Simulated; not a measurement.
# B3N6LiSr4, PBE: a self-consistent calculation at fixed positions

Program: an electronic-structure code (development build), plane waves with its own PAW datasets. The cell is strained, with displaced atoms. It was generated, and needn't be a real material.

## Input

Lengths are in Å, energies in eV and positions fractional. Keys for the starting density, mixing and convergence are left out.

```yaml
crystal:
  lattice:
    - [-3.592287, 3.717643, 3.905973]
    - [3.463217, -3.727584, 3.786844]
    - [3.668675, 3.803972, -3.915914]
  atoms:
    - { symbol: B, position: [0.99994, 0.500984, 0.502237] }
    - { symbol: B, position: [0.497197, 0.997554, 0.498521] }
    - { symbol: B, position: [0.500485, 0.499877, 0.001449] }
    - { symbol: "N", position: [0.998399, 0.319536, 0.316257] }
    - { symbol: "N", position: [0.31671, 0.997684, 0.318081] }
    - { symbol: "N", position: [0.999054, 0.679653, 0.682013] }
    - { symbol: "N", position: [0.672574, 0.993204, 0.67802] }
    - { symbol: "N", position: [0.317188, 0.314979, 0.999595] }
    - { symbol: "N", position: [0.682284, 0.678225, 0.994304] }
    - { symbol: Li, position: [0.998726, 0.001579, 0.998368] }
    - { symbol: Sr, position: [0.50373, 0.499991, 0.499417] }
    - { symbol: Sr, position: [0.504587, 0.001593, 0.001496] }
    - { symbol: Sr, position: [0.99865, 0.0051, 0.501002] }
    - { symbol: Sr, position: [0.997119, 0.499987, 0.003252] }
kpoints:
  mp_grid: { grid: [4, 4, 4], shift: [0.5, 0.0, 0.5] }
magnetization:
  spin_polarized: false
scf:
  occupations: { method: fermi_dirac }
  lower_state_search: "off"
hamiltonian:
  pseudopotentials: { kind: paw }
  xc: pbe
basis:
  ecutwfc: 420
```

## Result

- Free energy: -17167.9348 eV per cell, -1226.2811 eV per atom (its zero depends on the PAW datasets)
- Energy extrapolated to zero smearing: -17167.9348 eV per cell
- Valence electrons: 82
- k-points at the start of the run: 32
- Spin: not polarised

Electrons near each atom are the smooth valence density's integral over a sphere (radii in Å: B 1.15, N 1.02, Li 1.40, Sr 1.40). The spheres may overlap, only waves up to 11 Å⁻¹ are summed, and the values aren't ionic charges.

| Atom | Electrons |
|---|---|
| B 1 | 4.81 |
| B 2 | 4.34 |
| B 3 | 3.95 |
| N 4 | 5.13 |
| N 5 | 5.07 |
| N 6 | 5.16 |
| N 7 | 5.08 |
| N 8 | 5.01 |
| N 9 | 5.01 |
| Li 10 | 2.77 |
| Sr 11 | 8.11 |
| Sr 12 | 8.10 |
| Sr 13 | 8.08 |
| Sr 14 | 8.11 |

Long-wave Fourier components of the smooth valence density, as its integral over the cell times exp(-iG·r), in electrons:

| h k l | d, Å | Re | Im |
|---|---|---|---|
| 0 1 -1 | 5.382 | 2.02 | -0.16 |
| 1 0 0 | 5.371 | 1.68 | 0.50 |
| 1 0 -1 | 5.320 | 2.06 | 0.35 |
| 0 0 1 | 5.228 | 1.77 | -0.08 |
| 0 1 0 | 5.139 | 1.70 | -0.11 |
| 1 -1 0 | 5.120 | 1.58 | -0.08 |
| 1 1 -1 | 3.845 | -5.40 | 0.69 |
| 1 -1 1 | 3.760 | -5.06 | 0.13 |
| 1 -1 -1 | 3.564 | -4.92 | -0.59 |
| 1 1 -2 | 3.138 | -10.5 | -0.52 |
| 2 0 -1 | 3.110 | -10.8 | -0.01 |
| 0 1 -2 | 3.095 | -9.97 | -0.27 |
| 1 1 0 | 3.058 | -10.6 | -0.51 |
| 1 0 1 | 3.054 | -10.1 | -0.15 |

This state isn't known to be the ground state.
